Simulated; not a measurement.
# S2CuW, PBE: a self-consistent calculation at fixed positions

Program: an electronic-structure code (development build), plane waves with its own PAW datasets. The cell is a known structure type with other elements put in, then strained and with its atoms displaced. It was generated, and needn't be a real material.

## Input

Lengths are in Å, energies in eV and positions fractional. Keys for the starting density, mixing and convergence are left out.

```yaml
crystal:
  lattice:
    - [1.802551, 3.117458, -0.031467]
    - [-1.817084, 3.125848, -0.055741]
    - [0.039649, -0.082241, 6.080571]
  atoms:
    - { symbol: S, position: [0.33419, 0.360079, 0.774778] }
    - { symbol: S, position: [0.651033, 0.674919, 0.241711] }
    - { symbol: Cu, position: [0.314182, 0.348341, 0.425496] }
    - { symbol: W, position: [0.028227, 0.996599, 0.015132] }
kpoints:
  mp_grid: { grid: [6, 6, 3], shift: [0.5, 0.5, 0.5] }
magnetization:
  spin_polarized: false
scf:
  occupations: { method: fermi_dirac }
  lower_state_search: "off"
hamiltonian:
  pseudopotentials: { kind: paw }
  xc: pbe
basis:
  ecutwfc: 420
```

## Result

- Free energy: -18813.9089 eV per cell, -4703.4772 eV per atom (its zero depends on the PAW datasets)
- Energy extrapolated to zero smearing: -18813.8510 eV per cell
- Valence electrons: 45
- k-points at the start of the run: 54
- Spin: not polarised

Electrons near each atom are the smooth valence density's integral over a sphere (radii in Å: S 1.32, Cu 1.40, W 1.40). The spheres may overlap, only waves up to 11 Å⁻¹ are summed, and the values aren't ionic charges.

| Atom | Electrons |
|---|---|
| S 1 | 5.56 |
| S 2 | 5.69 |
| Cu 3 | 18.80 |
| W 4 | 12.36 |

Long-wave Fourier components of the smooth valence density, as its integral over the cell times exp(-iG·r), in electrons:

| h k l | d, Å | Re | Im |
|---|---|---|---|
| 0 0 1 | 6.078 | -3.07 | -9.05 |
| 0 1 0 | 3.137 | -3.97 | -11.6 |
| 1 0 0 | 3.125 | -1.31 | -15.1 |
| 1 1 0 | 3.121 | -2.40 | 11.5 |
| 0 0 2 | 3.039 | 10.7 | 10.9 |
| 0 1 -1 | 2.817 | 15.1 | 7.64 |
| 1 1 -1 | 2.808 | 11.9 | -14.5 |
| 1 0 -1 | 2.782 | 13.4 | 8.05 |
| 1 0 1 | 2.777 | 8.99 | 12.2 |
| 0 1 1 | 2.760 | 12.1 | 12.8 |
| 1 1 1 | 2.746 | 14.0 | -8.50 |
| 0 1 -2 | 2.211 | -6.81 | 0.78 |
| 1 1 -2 | 2.208 | 10.7 | 11.6 |
| 1 0 -2 | 2.181 | -6.43 | -2.65 |

This state isn't known to be the ground state.
